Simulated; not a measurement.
# Sm2Se6Ho2, a composed functional: a self-consistent calculation at fixed positions

Program: an electronic-structure code (development build), plane waves with its own PAW datasets. The cell is a known structure type with other elements put in, at an estimated volume. It was generated, and needn't be a real material.

## Input

Lengths are in Å, energies in eV and positions fractional. Keys for the starting density, mixing and convergence are left out.

```yaml
crystal:
  lattice:
    - [4.05956004, 0.0, 0.0]
    - [2.02977951, -6.65367785, 0.0]
    - [0.0, 0.0, -10.06215709]
  atoms:
    - { symbol: Sm, position: [0.7494, 0.5012, 0.75] }
    - { symbol: Sm, position: [0.2506, 0.4988, 0.25] }
    - { symbol: Se, position: [0.35482, 0.29036, 0.93481] }
    - { symbol: Se, position: [0.64518, 0.70964, 0.43481] }
    - { symbol: Se, position: [0.64518, 0.70964, 0.06519] }
    - { symbol: Se, position: [0.35482, 0.29036, 0.56519] }
    - { symbol: Se, position: [0.09061, 0.81878, 0.75] }
    - { symbol: Se, position: [0.90939, 0.18122, 0.25] }
    - { symbol: Ho, position: [0.0, 0.0, 0.0] }
    - { symbol: Ho, position: [0.0, 0.0, 0.5] }
kpoints:
  mp_grid: { grid: [5, 3, 2], shift: [0.5, 0.5, 0.0] }
magnetization:
  spin_polarized: false
scf:
  occupations: { method: fermi_dirac }
  lower_state_search: "off"
hamiltonian:
  pseudopotentials: { kind: paw }
  xc: { exchange: { pbe: 0.53, rpbe: 0.47 }, correlation: pbe }
basis:
  ecutwfc: 420
```

## Result

- Free energy: -71983.3458 eV per cell, -7198.3346 eV per atom (its zero depends on the PAW datasets)
- Energy extrapolated to zero smearing: -71981.8736 eV per cell
- Valence electrons: 170
- k-points at the start of the run: 16
- Spin: not polarised

Electrons near each atom are the smooth valence density's integral over a sphere (radii in Å: Sm 1.40, Se 1.40, Ho 1.40). The spheres may overlap, only waves up to 11 Å⁻¹ are summed, and the values aren't ionic charges.

| Atom | Electrons |
|---|---|
| Sm 1 | 13.58 |
| Sm 2 | 13.58 |
| Se 3 | 15.03 |
| Se 4 | 15.03 |
| Se 5 | 15.03 |
| Se 6 | 15.03 |
| Se 7 | 15.12 |
| Se 8 | 15.12 |
| Ho 9 | 18.90 |
| Ho 10 | 18.90 |

Long-wave Fourier components of the smooth valence density, as its integral over the cell times exp(-iG·r), in electrons:

| h k l | d, Å | Re | Im |
|---|---|---|---|
| 0 1 0 | 6.654 | 7.78 | 0.00 |
| 0 1 1 | 5.550 | -4.12 | 0.00 |
| 0 1 -1 | 5.550 | 4.12 | 0.00 |
| 0 0 2 | 5.031 | 20.3 | 0.00 |
| 0 1 2 | 4.013 | 34.1 | 0.00 |
| 0 1 -2 | 4.013 | 34.1 | 0.00 |
| 1 0 0 | 3.883 | 21.6 | 0.00 |
| 1 1 0 | 3.883 | 21.6 | 0.00 |
| 1 0 1 | 3.623 | 8.36 | 0.00 |
| 1 0 -1 | 3.623 | -8.36 | 0.00 |
| 1 1 1 | 3.623 | -8.36 | 0.00 |
| 1 1 -1 | 3.623 | 8.36 | 0.00 |
| 0 2 0 | 3.327 | -7.96 | 0.00 |
| 0 2 1 | 3.159 | -25.6 | 0.00 |

This state isn't known to be the ground state.
